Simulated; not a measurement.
# Pb2Pd4, PBE with spin-orbit coupling: a self-consistent calculation at fixed positions

Program: an electronic-structure code (development build), plane waves with its own PAW datasets. The cell is a known structure type with other elements put in, at an estimated volume. It was generated, and needn't be a real material.

## Input

Lengths are in Å, energies in eV and positions fractional. Keys for the starting density, mixing and convergence are left out.

```yaml
crystal:
  lattice:
    - [0.0, 3.850541, 3.850541]
    - [3.850541, 0.0, 3.850541]
    - [3.850541, 3.850541, 0.0]
  atoms:
    - { symbol: Pb, position: [0.0, 0.0, 0.0] }
    - { symbol: Pb, position: [0.25, 0.25, 0.25] }
    - { symbol: Pd, position: [0.625, 0.625, 0.625] }
    - { symbol: Pd, position: [0.125, 0.625, 0.625] }
    - { symbol: Pd, position: [0.625, 0.625, 0.125] }
    - { symbol: Pd, position: [0.625, 0.125, 0.625] }
kpoints:
  mp_grid: { grid: [4, 4, 4], shift: [0.0, 0.0, 0.0] }
magnetization:
  noncollinear: true
  spin_orbit: true
scf:
  occupations: { method: fermi_dirac }
hamiltonian:
  pseudopotentials: { kind: paw_fr }
  xc: pbe
basis:
  ecutwfc: 420
```

## Result

- Free energy: -51790.5036 eV per cell, -8631.7506 eV per atom (its zero depends on the PAW datasets)
- Energy extrapolated to zero smearing: -51790.4409 eV per cell
- Valence electrons: 100
- k-points at the start of the run: 8
- Spin: spinor wavefunctions, with every site's spin moment under 0.01 μB

Electrons near each atom are the smooth valence density's integral over a sphere (radii in Å: Pb 1.40, Pd 1.40). The spheres may overlap, only waves up to 11 Å⁻¹ are summed, and the values aren't ionic charges.

| Atom | Electrons |
|---|---|
| Pb 1 | 11.98 |
| Pb 2 | 11.98 |
| Pd 3 | 17.28 |
| Pd 4 | 17.28 |
| Pd 5 | 17.28 |
| Pd 6 | 17.28 |

Long-wave Fourier components of the smooth valence density, as the integral over the cell of the density times exp(-iG·r), in electrons:

| h k l | d, Å | Re | Im |
|---|---|---|---|
| 0 0 1 | 4.446 | -10.5 | 10.5 |
| 0 1 0 | 4.446 | -10.5 | 10.5 |
| 1 0 0 | 4.446 | -10.5 | 10.5 |
| 1 1 1 | 4.446 | -10.5 | -10.5 |
| 0 1 -1 | 2.723 | 13.4 | 0.00 |
| 1 0 -1 | 2.723 | 13.4 | 0.00 |
| 1 1 2 | 2.723 | 13.4 | 0.00 |
| 1 2 1 | 2.723 | 13.4 | 0.00 |
| 1 -1 0 | 2.723 | 13.4 | 0.00 |
| 2 1 1 | 2.723 | 13.4 | 0.00 |
| 0 1 2 | 2.322 | 18.2 | 18.2 |
| 0 2 1 | 2.322 | 18.2 | 18.2 |
| 1 0 2 | 2.322 | 18.2 | 18.2 |
| 1 1 -1 | 2.322 | 18.2 | -18.2 |

This state isn't known to be the ground state.
